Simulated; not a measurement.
# Sr6Ge4N4, a composed functional: a self-consistent calculation at fixed positions

Program: an electronic-structure code (development build), plane waves with its own PAW datasets. The cell is strained, with displaced atoms. It was generated, and needn't be a real material.

## Input

Lengths are in Å, energies in eV and positions fractional. Keys for the starting density, mixing and convergence are left out.

```yaml
crystal:
  lattice:
    - [9.322083, -0.002779, 0.07258]
    - [-0.001195, 4.035295, -0.001603]
    - [-3.726192, -0.002551, 9.112256]
  atoms:
    - { symbol: Sr, position: [0.324532, 0.25634, 0.946102] }
    - { symbol: Sr, position: [0.703197, 0.754361, 0.051019] }
    - { symbol: Sr, position: [0.541021, 0.237447, 0.666494] }
    - { symbol: Sr, position: [0.470809, 0.744289, 0.342821] }
    - { symbol: Sr, position: [0.113155, 0.223591, 0.359831] }
    - { symbol: Sr, position: [0.869591, 0.72195, 0.647175] }
    - { symbol: Ge, position: [0.771986, 0.243338, 0.377443] }
    - { symbol: Ge, position: [0.231028, 0.788123, 0.662343] }
    - { symbol: Ge, position: [0.90438, 0.28489, 0.959773] }
    - { symbol: Ge, position: [0.084813, 0.720221, 0.052626] }
    - { symbol: "N", position: [0.658575, 0.209474, 0.500345] }
    - { symbol: "N", position: [0.337827, 0.73319, 0.496826] }
    - { symbol: "N", position: [0.569245, 0.254504, 0.168558] }
    - { symbol: "N", position: [0.427344, 0.744901, 0.802812] }
kpoints:
  mp_grid: { grid: [2, 5, 2], shift: [0.5, 0.0, 0.5] }
magnetization:
  spin_polarized: false
scf:
  occupations: { method: fermi_dirac, width: 0.0101 }
  lower_state_search: "off"
hamiltonian:
  pseudopotentials: { kind: paw }
  xc:
    exchange: { pbe: { weight: 1.0, kappa: 0.737, mu: 0.1471 } }
    correlation: lyp
basis:
  ecutwfc: 420
```

## Result

- Free energy: -39554.1533 eV per cell, -2825.2967 eV per atom (its zero depends on the PAW datasets)
- Energy extrapolated to zero smearing: -39554.1524 eV per cell
- Valence electrons: 136
- k-points at the start of the run: 10
- Spin: not polarised

Electrons near each atom are the smooth valence density's integral over a sphere (radii in Å: Sr 1.40, Ge 1.40, N 1.02). The spheres may overlap, only waves up to 11 Å⁻¹ are summed, and the values aren't ionic charges.

| Atom | Electrons |
|---|---|
| Sr 1 | 8.06 |
| Sr 2 | 8.06 |
| Sr 3 | 8.15 |
| Sr 4 | 8.16 |
| Sr 5 | 8.01 |
| Sr 6 | 8.04 |
| Ge 7 | 13.13 |
| Ge 8 | 13.17 |
| Ge 9 | 12.96 |
| Ge 10 | 12.89 |
| N 11 | 4.82 |
| N 12 | 4.64 |
| N 13 | 4.57 |
| N 14 | 4.74 |

Long-wave Fourier components of the smooth valence density, as its integral over the cell times exp(-iG·r), in electrons:

| h k l | d, Å | Re | Im |
|---|---|---|---|
| 0 0 1 | 9.141 | -0.28 | 1.98 |
| 1 0 0 | 8.656 | 0.60 | 2.46 |
| 1 0 -1 | 7.923 | 3.44 | 0.99 |
| 1 0 1 | 5.368 | 27.3 | -2.83 |
| 1 0 -2 | 4.854 | 22.4 | 7.71 |
| 2 0 -1 | 4.633 | 29.9 | 5.08 |
| 0 0 2 | 4.571 | 19.4 | -0.48 |
| 2 0 0 | 4.328 | -7.39 | 1.94 |
| 0 1 0 | 4.035 | -0.92 | -0.13 |
| 2 0 -2 | 3.962 | 13.0 | 3.55 |
| 0 1 -1 | 3.693 | 5.90 | 0.40 |
| 0 1 1 | 3.691 | -19.3 | 2.05 |
| 1 -1 0 | 3.659 | -30.3 | -2.62 |
| 1 1 0 | 3.656 | 23.3 | -1.34 |

This state isn't known to be the ground state.
